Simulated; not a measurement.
# F3KV, a composed functional: a self-consistent calculation at fixed positions

Program: an electronic-structure code (development build), plane waves with its own PAW datasets. The cell is a known structure type with other elements put in, at an estimated volume. It was generated, and needn't be a real material.

## Input

Lengths are in Å, energies in eV and positions fractional. Keys for the starting density, mixing and convergence are left out.

```yaml
crystal:
  lattice:
    - [4.159581, 0.0, 0.0]
    - [0.0, 4.159581, 0.0]
    - [0.0, 0.0, 4.159581]
  atoms:
    - { symbol: F, position: [0.5, 0.0, 0.0] }
    - { symbol: F, position: [0.0, 0.5, 0.0] }
    - { symbol: F, position: [0.0, 0.0, 0.5] }
    - { symbol: K, position: [0.5, 0.5, 0.5] }
    - { symbol: V, position: [0.0, 0.0, 0.0], spin: 2.0 }
kpoints:
  mp_grid: { grid: [3, 3, 3], shift: [0, 0, 0] }
magnetization:
  spin_polarized: true
scf:
  occupations: { method: fermi_dirac, width: 0.0681 }
hamiltonian:
  pseudopotentials: { kind: paw }
  xc: { exchange: pbe, correlation: pbe, exx: { coeff: 0.081 } }
basis:
  ecutwfc: 420
```

## Result

The hybrid ran on the mesh above. Its free energy and density were then corrected to a 4×4×4 mesh, by adding the change that a PBE run showed between the two meshes.

- Free energy: -6880.5996 eV per cell, -1376.1199 eV per atom (its zero depends on the PAW datasets)
- Valence electrons: 43
- k-points at the start of the run: 4
- Spin: collinear
- Total spin moment of the cell: about 3.0 μB

Electrons near each atom are the smooth valence density's integral over a sphere (radii in Å: F 0.96, K 1.40, V 1.40). The spheres may overlap, only waves up to 11 Å⁻¹ are summed, and the values aren't ionic charges. The spin moments are the program's own, from other spheres that don't overlap.

| Atom | Electrons | Spin moment, μB |
|---|---|---|
| F 1 | 6.75 | 0.03 |
| F 2 | 6.75 | 0.03 |
| F 3 | 6.75 | 0.03 |
| K 4 | 7.82 | 0.00 |
| V 5 | 12.29 | 2.24 |

Long-wave Fourier components of the smooth valence density, as its integral over the cell times exp(-iG·r), in electrons:

| h k l | d, Å | Re | Im |
|---|---|---|---|
| 0 0 1 | 4.160 | 9.87 | 0.00 |
| 0 1 0 | 4.160 | 9.87 | 0.00 |
| 1 0 0 | 4.160 | 9.87 | 0.00 |
| 0 1 1 | 2.941 | 7.76 | 0.00 |
| 0 1 -1 | 2.941 | 7.76 | 0.00 |
| 1 0 1 | 2.941 | 7.76 | 0.00 |
| 1 0 -1 | 2.941 | 7.76 | 0.00 |
| 1 1 0 | 2.941 | 7.76 | 0.00 |
| 1 -1 0 | 2.941 | 7.76 | 0.00 |
| 1 1 1 | 2.401 | -11.2 | 0.00 |
| 1 1 -1 | 2.401 | -11.2 | 0.00 |
| 1 -1 1 | 2.401 | -11.2 | 0.00 |
| 1 -1 -1 | 2.401 | -11.2 | 0.00 |
| 0 0 2 | 2.080 | 21.8 | 0.00 |

This state isn't known to be the ground state.
